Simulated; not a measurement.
# Nb3Mn3Si3, RPBE: a self-consistent calculation at fixed positions

Program: an electronic-structure code (development build), plane waves with its own PAW datasets. The cell is disordered. It was generated, and needn't be a real material.

## Input

Lengths are in Å, energies in eV and positions fractional. Keys for the starting density, mixing and convergence are left out.

```yaml
crystal:
  lattice:
    - [5.059414, 0.340775, 0.038567]
    - [-0.84884, 5.240391, -1.129628]
    - [-0.288442, 0.017573, 5.358735]
  atoms:
    - { symbol: Nb, position: [0.772127, 0.115968, 0.771127] }
    - { symbol: Nb, position: [0.46208, 0.482339, 0.016814] }
    - { symbol: Nb, position: [0.140468, 0.882313, 0.033731] }
    - { symbol: Mn, position: [0.00742, 0.439473, 0.250115] }
    - { symbol: Mn, position: [0.446451, 0.424693, 0.503874] }
    - { symbol: Mn, position: [0.218545, 0.997602, 0.544213] }
    - { symbol: Si, position: [0.727635, 0.757234, 0.393343] }
    - { symbol: Si, position: [0.597107, 0.069822, 0.224878] }
    - { symbol: Si, position: [0.888775, 0.553744, 0.677682] }
kpoints:
  mp_grid: { grid: [4, 4, 4], shift: [0.5, 0.0, 0.0] }
magnetization:
  spin_polarized: false
scf:
  occupations: { method: fermi_dirac, width: 0.0154 }
  lower_state_search: "off"
hamiltonian:
  pseudopotentials: { kind: paw }
  xc: rpbe
basis:
  ecutwfc: 420
```

## Result

- Free energy: -27301.2983 eV per cell, -3033.4776 eV per atom (its zero depends on the PAW datasets)
- Energy extrapolated to zero smearing: -27301.2925 eV per cell
- Valence electrons: 96
- k-points at the start of the run: 32
- Spin: not polarised

Electrons near each atom are the smooth valence density's integral over a sphere (radii in Å: Nb 1.40, Mn 1.40, Si 1.40). The spheres may overlap, only waves up to 11 Å⁻¹ are summed, and the values aren't ionic charges.

| Atom | Electrons |
|---|---|
| Nb 1 | 11.45 |
| Nb 2 | 11.37 |
| Nb 3 | 11.39 |
| Mn 4 | 14.63 |
| Mn 5 | 14.81 |
| Mn 6 | 14.40 |
| Si 7 | 4.15 |
| Si 8 | 3.75 |
| Si 9 | 3.81 |

Long-wave Fourier components of the smooth valence density, as its integral over the cell times exp(-iG·r), in electrons:

| h k l | d, Å | Re | Im |
|---|---|---|---|
| 0 1 0 | 5.293 | -5.73 | -9.33 |
| 0 0 1 | 5.251 | -7.00 | -4.18 |
| 1 0 0 | 5.038 | 0.79 | -12.2 |
| 0 1 -1 | 4.172 | -3.79 | -9.60 |
| 1 -1 0 | 3.855 | 5.46 | -9.72 |
| 1 0 -1 | 3.761 | 11.6 | 13.5 |
| 1 0 1 | 3.522 | -0.32 | -1.55 |
| 1 1 0 | 3.474 | 16.9 | 0.74 |
| 0 1 1 | 3.401 | 0.66 | 23.0 |
| 1 -1 1 | 3.261 | -5.96 | 12.6 |
| 1 1 -1 | 3.167 | 10.2 | -9.74 |
| 1 -1 -1 | 2.973 | -8.58 | 0.75 |
| 1 1 1 | 2.686 | 0.42 | 16.8 |
| 0 2 0 | 2.647 | 29.2 | 15.0 |

This state isn't known to be the ground state.
